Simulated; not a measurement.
# Cs2F6HK, a composed functional: a self-consistent calculation at fixed positions

Program: an electronic-structure code (development build), plane waves with its own PAW datasets. The cell is a known structure type with other elements put in, at an estimated volume, with no exact symmetry. It was generated, and needn't be a real material.

## Input

Lengths are in Å, energies in eV and positions fractional. Keys for the starting density, mixing and convergence are left out.

```yaml
crystal:
  lattice:
    - [-0.0025382, 4.58020187, 4.55536215]
    - [4.50760924, -0.00591341, 4.55873736]
    - [4.47740943, 4.55337727, 0.02428641]
  atoms:
    - { symbol: Cs, position: [0.248155, 0.245069, 0.254227] }
    - { symbol: Cs, position: [0.754896, 0.749934, 0.747576] }
    - { symbol: F, position: [0.776893, 0.217676, 0.218692] }
    - { symbol: F, position: [0.219351, 0.779422, 0.216523] }
    - { symbol: F, position: [0.224703, 0.769013, 0.785154] }
    - { symbol: F, position: [0.769569, 0.224077, 0.78646] }
    - { symbol: F, position: [0.214549, 0.220496, 0.783151] }
    - { symbol: F, position: [0.771376, 0.779789, 0.221357] }
    - { symbol: H, position: [0.997354, 0.005317, 0.996483] }
    - { symbol: K, position: [0.496444, 0.502622, 0.503461] }
kpoints:
  mp_grid: { grid: [4, 4, 4], shift: [0.5, 0.0, 0.5] }
magnetization:
  spin_polarized: false
scf:
  occupations: { method: gaussian, width: 0.0129 }
  lower_state_search: "off"
hamiltonian:
  pseudopotentials: { kind: paw }
  xc: { exchange: pbe, correlation: lda }
basis:
  ecutwfc: 420
```

## Result

- Free energy: -17948.1802 eV per cell, -1794.8180 eV per atom (its zero depends on the PAW datasets)
- Energy extrapolated to zero smearing: -17948.1767 eV per cell
- Valence electrons: 70
- k-points at the start of the run: 32
- Spin: not polarised

Electrons near each atom are the smooth valence density's integral over a sphere (radii in Å: Cs 1.40, F 0.96, H 0.66, K 1.40). The spheres may overlap, only waves up to 11 Å⁻¹ are summed, and the values aren't ionic charges.

| Atom | Electrons |
|---|---|
| Cs 1 | 6.70 |
| Cs 2 | 6.70 |
| F 3 | 6.54 |
| F 4 | 6.54 |
| F 5 | 6.55 |
| F 6 | 6.55 |
| F 7 | 6.55 |
| F 8 | 6.55 |
| H 9 | 0.25 |
| K 10 | 7.92 |

Long-wave Fourier components of the smooth valence density, as its integral over the cell times exp(-iG·r), in electrons:

| h k l | d, Å | Re | Im |
|---|---|---|---|
| 0 1 0 | 5.253 | 0.54 | 0.16 |
| 1 0 0 | 5.247 | 0.34 | 0.01 |
| 1 1 1 | 5.244 | 0.94 | 0.30 |
| 0 0 1 | 5.206 | 1.43 | 0.08 |
| 1 0 1 | 4.570 | 10.2 | 0.05 |
| 1 1 0 | 4.545 | 10.2 | 0.22 |
| 0 1 1 | 4.494 | 10.2 | -1.17 |
| 2 1 1 | 3.230 | 2.80 | -1.10 |
| 1 -1 0 | 3.216 | 2.53 | 0.58 |
| 0 1 -1 | 3.215 | 2.93 | 0.64 |
| 1 2 1 | 3.205 | 2.75 | -1.04 |
| 1 1 2 | 3.192 | 3.15 | -0.23 |
| 1 0 -1 | 3.186 | 2.71 | 0.01 |
| 2 0 1 | 2.757 | -6.89 | -0.32 |

This state isn't known to be the ground state.
